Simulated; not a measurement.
# Se4AuNb2, r2SCAN with spin-orbit coupling: a self-consistent calculation at fixed positions

Program: an electronic-structure code (development build), plane waves with its own PAW datasets. The cell is a known structure type with other elements put in, then strained and with its atoms displaced. It was generated, and needn't be a real material.

## Input

Lengths are in Å, energies in eV and positions fractional. Keys for the starting density, mixing and convergence are left out.

```yaml
crystal:
  lattice:
    - [0.020406, 3.328355, -0.00891]
    - [3.993012, -1.654944, 5.351834]
    - [3.242804, 0.03189, -5.477466]
  atoms:
    - { symbol: Se, position: [0.629052, 0.273372, 0.9721] }
    - { symbol: Se, position: [0.367594, 0.723442, 0.016929] }
    - { symbol: Au, position: [0.017688, 0.99423, 0.996052] }
    - { symbol: Se, position: [0.902473, 0.793197, 0.540008] }
    - { symbol: Se, position: [0.097084, 0.199634, 0.435107] }
    - { symbol: Nb, position: [0.245467, 0.523747, 0.323684], spin: 1, spin_axis: [0.50944, 0.00501, -0.86049] }
    - { symbol: Nb, position: [0.731149, 0.477618, 0.682519], spin: -1, spin_axis: [0.50944, 0.00501, -0.86049] }
kpoints:
  mp_grid: { grid: [6, 3, 3], shift: [0.5, 0.0, 0.5] }
magnetization:
  noncollinear: true
  spin_orbit: true
scf:
  occupations: { method: fermi_dirac, width: 0.0341 }
hamiltonian:
  pseudopotentials: { kind: paw_fr }
  xc: r2scan
basis:
  ecutwfc: 500
```

## Result

- Free energy: -44158.0128 eV per cell, -6308.2875 eV per atom (its zero depends on the PAW datasets)
- Energy extrapolated to zero smearing: -44158.0036 eV per cell
- Valence electrons: 109
- k-points at the start of the run: 54
- Spin: spinor wavefunctions
- Total spin moment of the cell: about (-0.1, 0.0, 0.1) μB

Electrons near each atom are the smooth valence density's integral over a sphere (radii in Å: Se 1.40, Au 1.40, Nb 1.40). The spheres may overlap, only waves up to 11 Å⁻¹ are summed, and the values aren't ionic charges. The spin moments are the program's own, under a smooth weight round each atom that overlaps its neighbours', so an atom can show some of a neighbour's spin and they needn't add up to the total.

| Atom | Electrons | Spin moment (x, y, z), μB |
|---|---|---|
| Se 1 | 15.28 | 0.00, 0.00, 0.00 |
| Se 2 | 15.34 | 0.00, 0.00, 0.00 |
| Au 3 | 18.12 | 0.00, 0.00, 0.01 |
| Se 4 | 15.40 | 0.00, 0.00, 0.01 |
| Se 5 | 15.35 | 0.00, 0.00, 0.01 |
| Nb 6 | 11.56 | -0.02, 0.00, 0.03 |
| Nb 7 | 11.50 | -0.02, 0.00, 0.04 |

Long-wave Fourier components of the smooth valence density, as its integral over the cell times exp(-iG·r), in electrons:

| h k l | d, Å | Re | Im |
|---|---|---|---|
| 0 1 0 | 6.169 | -1.00 | 0.84 |
| 0 0 1 | 5.878 | 8.51 | -0.54 |
| 0 1 -1 | 5.418 | 15.1 | 0.42 |
| 0 1 1 | 3.619 | 8.06 | -0.83 |
| 0 2 -1 | 3.302 | 11.8 | 0.14 |
| 1 0 0 | 3.219 | 14.8 | -1.57 |
| 1 -1 0 | 3.207 | 14.6 | -2.31 |
| 0 1 -2 | 3.167 | 5.13 | 1.87 |
| 0 2 0 | 3.084 | -14.2 | -0.51 |
| 1 -1 1 | 2.958 | 1.47 | -1.73 |
| 0 0 2 | 2.939 | 40.7 | 4.99 |
| 1 0 -1 | 2.934 | -1.42 | 0.85 |
| 1 0 1 | 2.724 | -35.4 | -3.77 |
| 0 2 -2 | 2.709 | -36.1 | 3.01 |

This state isn't known to be the ground state.
